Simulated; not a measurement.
# Si2Fe, a composed functional: a self-consistent calculation at fixed positions

Program: an electronic-structure code (development build), plane waves with its own PAW datasets. The system is an isolated atom, molecule or cluster in a periodic box.

## Input

Lengths are in Å, energies in eV and positions fractional. Keys for the starting density, mixing and convergence are left out.

```yaml
crystal:
  lattice:
    - [11.099737, 0.0, 0.0]
    - [0.0, 8.421259, 0.0]
    - [0.0, 0.0, 9.279079]
  atoms:
    - { symbol: Si, position: [0.33869056, 0.481090986, 0.405145416] }
    - { symbol: Fe, position: [0.66130944, 0.553584997, 0.594854584] }
    - { symbol: Si, position: [0.54236732, 0.446415003, 0.406929475] }
kpoints:
  mp_grid: { grid: [1, 1, 1], shift: [0.0, 0.0, 0.0] }
magnetization:
  spin_polarized: false
scf:
  occupations: { method: gaussian, width: 0.0748 }
  lower_state_search: "off"
hamiltonian:
  pseudopotentials: { kind: paw }
  xc: { exchange: { pbe: 0.86, slater: 0.14 }, correlation: lyp }
basis:
  ecutwfc: 420
```

## Result

- Free energy: -5721.0609 eV per cell, -1907.0203 eV per atom (its zero depends on the PAW datasets)
- Energy extrapolated to zero smearing: -5720.9932 eV per cell
- Valence electrons: 24
- k-points at the start of the run: 1
- Spin: not polarised

Electrons near each atom are the smooth valence density's integral over a sphere (radii in Å: Si 1.40, Fe 1.40). The spheres may overlap, only waves up to 11 Å⁻¹ are summed, and the values aren't ionic charges.

| Atom | Electrons |
|---|---|
| Si 1 | 2.82 |
| Fe 2 | 15.00 |
| Si 3 | 3.07 |

Long-wave Fourier components of the smooth valence density, as its integral over the cell times exp(-iG·r), in electrons:

| h k l | d, Å | Re | Im |
|---|---|---|---|
| 1 0 0 | 11.100 | -13.7 | 11.0 |
| 0 0 1 | 9.279 | -18.5 | 4.60 |
| 0 1 0 | 8.421 | -20.8 | 3.41 |
| 1 0 1 | 7.119 | 2.57 | -10.8 |
| 1 0 -1 | 7.119 | 18.5 | -7.14 |
| 1 1 0 | 6.709 | 7.73 | -11.4 |
| 1 -1 0 | 6.709 | 15.9 | -8.55 |
| 0 1 1 | 6.236 | 12.8 | -7.34 |
| 0 1 -1 | 6.236 | 19.4 | 1.62 |
| 2 0 0 | 5.550 | -4.85 | -11.8 |
| 1 1 1 | 5.437 | 3.23 | 9.16 |
| 1 1 -1 | 5.437 | -14.9 | 9.62 |
| 1 -1 1 | 5.437 | -7.16 | 10.9 |
| 1 -1 -1 | 5.437 | -17.6 | 2.93 |

This state isn't known to be the ground state.
